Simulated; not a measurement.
# CaSnB2F6, a composed functional: a self-consistent calculation at fixed positions

Program: an electronic-structure code (development build), plane waves with its own PAW datasets. The cell is a known structure type with other elements put in, then strained and with its atoms displaced. It was generated, and needn't be a real material.

## Input

Lengths are in Å, energies in eV and positions fractional. Keys for the starting density, mixing and convergence are left out.

```yaml
crystal:
  lattice:
    - [2.435326, 4.400524, -0.092805]
    - [-2.55607, 4.470236, 0.126708]
    - [-2.758018, 1.534909, 5.698412]
  atoms:
    - { symbol: Ca, position: [0.031057, 0.982632, 0.020235] }
    - { symbol: Sn, position: [0.493517, 0.013841, 0.52166] }
    - { symbol: B, position: [0.260091, 0.530005, 0.728395] }
    - { symbol: B, position: [0.782455, 0.470678, 0.299204] }
    - { symbol: F, position: [0.498885, 0.274189, 0.68088] }
    - { symbol: F, position: [0.26869, 0.779377, 0.729894] }
    - { symbol: F, position: [0.928551, 0.549216, 0.718794] }
    - { symbol: F, position: [0.461781, 0.767074, 0.291622] }
    - { symbol: F, position: [0.729864, 0.189921, 0.296012] }
    - { symbol: F, position: [0.079019, 0.412736, 0.28426] }
kpoints:
  mp_grid: { grid: [5, 5, 3], shift: [0.0, 0.5, 0.5] }
magnetization:
  spin_polarized: false
scf:
  occupations: { method: fermi_dirac }
  lower_state_search: "off"
hamiltonian:
  pseudopotentials: { kind: paw }
  xc: { exchange: { rpbe: 0.66, pbe: 0.34 }, correlation: pbe }
basis:
  ecutwfc: 420
```

## Result

- Free energy: -13011.3100 eV per cell, -1301.1310 eV per atom (its zero depends on the PAW datasets)
- Energy extrapolated to zero smearing: -13011.2152 eV per cell
- Valence electrons: 72
- k-points at the start of the run: 38
- Spin: not polarised

Electrons near each atom are the smooth valence density's integral over a sphere (radii in Å: Ca 1.40, Sn 1.40, B 1.15, F 0.96). The spheres may overlap, only waves up to 11 Å⁻¹ are summed, and the values aren't ionic charges.

| Atom | Electrons |
|---|---|
| Ca 1 | 8.47 |
| Sn 2 | 12.89 |
| B 3 | 4.85 |
| B 4 | 4.17 |
| F 5 | 6.88 |
| F 6 | 6.93 |
| F 7 | 6.81 |
| F 8 | 6.80 |
| F 9 | 6.78 |
| F 10 | 6.95 |

Long-wave Fourier components of the smooth valence density, as its integral over the cell times exp(-iG·r), in electrons:

| h k l | d, Å | Re | Im |
|---|---|---|---|
| 0 0 1 | 5.567 | -14.0 | 0.48 |
| 0 1 1 | 4.332 | -6.13 | 1.14 |
| 1 1 0 | 4.279 | -2.21 | -0.39 |
| 1 0 0 | 4.085 | -5.84 | -3.36 |
| 1 0 -1 | 3.933 | 10.0 | 0.38 |
| 1 1 1 | 3.926 | 6.39 | -3.01 |
| 0 1 0 | 3.764 | 5.21 | -1.20 |
| 0 1 2 | 3.154 | 21.6 | -3.71 |
| 1 1 -1 | 3.031 | 21.1 | -0.60 |
| 1 0 1 | 2.890 | 21.1 | -3.10 |
| 0 0 2 | 2.783 | -15.5 | -2.70 |
| 1 0 -2 | 2.733 | 0.55 | -1.29 |
| 1 1 2 | 2.675 | 2.37 | 2.55 |
| 1 2 1 | 2.572 | 4.95 | -3.38 |

This state isn't known to be the ground state.
